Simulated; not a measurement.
# Lu2B4Co6, PBE: a self-consistent calculation at fixed positions

Program: an electronic-structure code (development build), plane waves with its own PAW datasets. The cell is strained, with displaced atoms. It was generated, and needn't be a real material.

## Input

Lengths are in Å, energies in eV and positions fractional. Keys for the starting density, mixing and convergence are left out.

```yaml
crystal:
  lattice:
    - [5.065332, -0.046631, -0.072192]
    - [-2.573049, 4.409861, -0.004242]
    - [-0.088366, -0.057014, 6.207323]
  atoms:
    - { symbol: Lu, position: [0.033518, 0.002081, 0.005809] }
    - { symbol: Lu, position: [0.977733, 0.976659, 0.454761] }
    - { symbol: B, position: [0.304194, 0.630679, 0.978382] }
    - { symbol: B, position: [0.322497, 0.687914, 0.504065] }
    - { symbol: B, position: [0.703015, 0.36005, 0.019468] }
    - { symbol: B, position: [0.694815, 0.381802, 0.503515] }
    - { symbol: Co, position: [0.490202, 0.949526, 0.271211] }
    - { symbol: Co, position: [0.497578, 0.984167, 0.72823] }
    - { symbol: Co, position: [0.455413, 0.494718, 0.225054] }
    - { symbol: Co, position: [0.465983, 0.51899, 0.731453] }
    - { symbol: Co, position: [0.980791, 0.447488, 0.203989] }
    - { symbol: Co, position: [0.01824, 0.500292, 0.764729] }
kpoints:
  mp_grid: { grid: [4, 4, 3], shift: [0.5, 0.0, 0.0] }
magnetization:
  spin_polarized: false
scf:
  occupations: { method: fermi_dirac }
  lower_state_search: "off"
hamiltonian:
  pseudopotentials: { kind: paw }
  xc: pbe
basis:
  ecutwfc: 420
```

## Result

- Free energy: -60847.4308 eV per cell, -5070.6192 eV per atom (its zero depends on the PAW datasets)
- Energy extrapolated to zero smearing: -60847.2909 eV per cell
- Valence electrons: 164
- k-points at the start of the run: 24
- Spin: not polarised

Electrons near each atom are the smooth valence density's integral over a sphere (radii in Å: Lu 1.40, B 1.15, Co 1.39). The spheres may overlap, only waves up to 11 Å⁻¹ are summed, and the values aren't ionic charges.

| Atom | Electrons |
|---|---|
| Lu 1 | 23.05 |
| Lu 2 | 23.02 |
| B 3 | 3.40 |
| B 4 | 3.28 |
| B 5 | 3.28 |
| B 6 | 2.68 |
| Co 7 | 17.24 |
| Co 8 | 17.12 |
| Co 9 | 17.32 |
| Co 10 | 17.30 |
| Co 11 | 17.67 |
| Co 12 | 17.53 |

Long-wave Fourier components of the smooth valence density, as its integral over the cell times exp(-iG·r), in electrons:

| h k l | d, Å | Re | Im |
|---|---|---|---|
| 0 0 1 | 6.205 | 3.18 | -6.32 |
| 1 -1 0 | 4.421 | 6.73 | 13.7 |
| 0 1 0 | 4.385 | 6.52 | 5.78 |
| 1 0 0 | 4.350 | 8.84 | -9.53 |
| 1 -1 -1 | 3.627 | -2.23 | 4.57 |
| 1 0 -1 | 3.620 | 6.47 | -0.55 |
| 0 1 -1 | 3.613 | -5.51 | 0.90 |
| 1 -1 1 | 3.574 | 1.33 | -10.2 |
| 0 1 1 | 3.550 | -11.7 | -12.3 |
| 1 0 1 | 3.506 | 11.8 | -11.9 |
| 0 0 2 | 3.102 | -34.9 | -3.70 |
| 1 0 -2 | 2.567 | 50.8 | -4.12 |
| 1 -1 -2 | 2.558 | 45.7 | -22.2 |
| 0 1 -2 | 2.555 | 51.0 | -17.5 |

This state isn't known to be the ground state.
